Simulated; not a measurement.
# Si2CeAg2, PBE: a self-consistent calculation at fixed positions

Program: an electronic-structure code (development build), plane waves with its own PAW datasets. The cell is strained, with displaced atoms. It was generated, and needn't be a real material.

## Input

Lengths are in Å, energies in eV and positions fractional. Keys for the starting density, mixing and convergence are left out.

```yaml
crystal:
  lattice:
    - [0.01521, 4.325769, -0.019875]
    - [4.14699, 0.01521, 0.017873]
    - [2.058712, 2.195386, -5.318138]
  atoms:
    - { symbol: Si, position: [0.354769, 0.372074, 0.25022] }
    - { symbol: Si, position: [0.633912, 0.609581, 0.756291] }
    - { symbol: Ce, position: [0.987538, 0.991683, 0.998545] }
    - { symbol: Ag, position: [0.750871, 0.25372, 0.49713] }
    - { symbol: Ag, position: [0.236588, 0.758486, 0.508704] }
kpoints:
  mp_grid: { grid: [5, 5, 4], shift: [0.5, 0.5, 0.0] }
magnetization:
  spin_polarized: true
scf:
  occupations: { method: fermi_dirac }
hamiltonian:
  pseudopotentials: { kind: paw }
  xc: pbe
basis:
  ecutwfc: 420
```

## Result

- Free energy: -23029.9305 eV per cell, -4605.9861 eV per atom (its zero depends on the PAW datasets)
- Energy extrapolated to zero smearing: -23029.8226 eV per cell
- Valence electrons: 58
- k-points at the start of the run: 51
- Spin: collinear
- Total spin moment of the cell: about 0.8 μB

Electrons near each atom are the smooth valence density's integral over a sphere (radii in Å: Si 1.40, Ce 1.40, Ag 1.40). The spheres may overlap, only waves up to 11 Å⁻¹ are summed, and the values aren't ionic charges. The spin moments are the program's own, from other spheres that don't overlap.

| Atom | Electrons | Spin moment, μB |
|---|---|---|
| Si 1 | 3.48 | 0.00 |
| Si 2 | 3.48 | 0.00 |
| Ce 3 | 9.29 | 0.73 |
| Ag 4 | 18.37 | 0.00 |
| Ag 5 | 18.37 | 0.00 |

Long-wave Fourier components of the smooth valence density, as the integral over the cell of the density times exp(-iG·r), in electrons:

| h k l | d, Å | Re | Im |
|---|---|---|---|
| 0 0 1 | 5.317 | -24.2 | 0.68 |
| 1 0 1 | 4.020 | 3.35 | 0.55 |
| 1 0 0 | 3.994 | 5.50 | 0.50 |
| 0 1 0 | 3.875 | 4.15 | 0.17 |
| 0 1 1 | 3.852 | 2.35 | 0.39 |
| 1 1 1 | 3.004 | -18.7 | 1.23 |
| 1 -1 0 | 2.983 | -18.5 | -1.89 |
| 1 0 2 | 2.754 | 4.19 | 0.37 |
| 1 0 -1 | 2.729 | 3.10 | 0.22 |
| 0 1 -1 | 2.706 | 5.23 | 0.23 |
| 0 1 2 | 2.683 | 6.71 | 0.13 |
| 0 0 2 | 2.658 | 24.9 | -0.70 |
| 1 1 2 | 2.616 | 26.0 | -0.29 |
| 1 -1 1 | 2.615 | 26.1 | 1.46 |

This state isn't known to be the ground state. An open f shell has many self-consistent states, and a run often ends in a higher one.
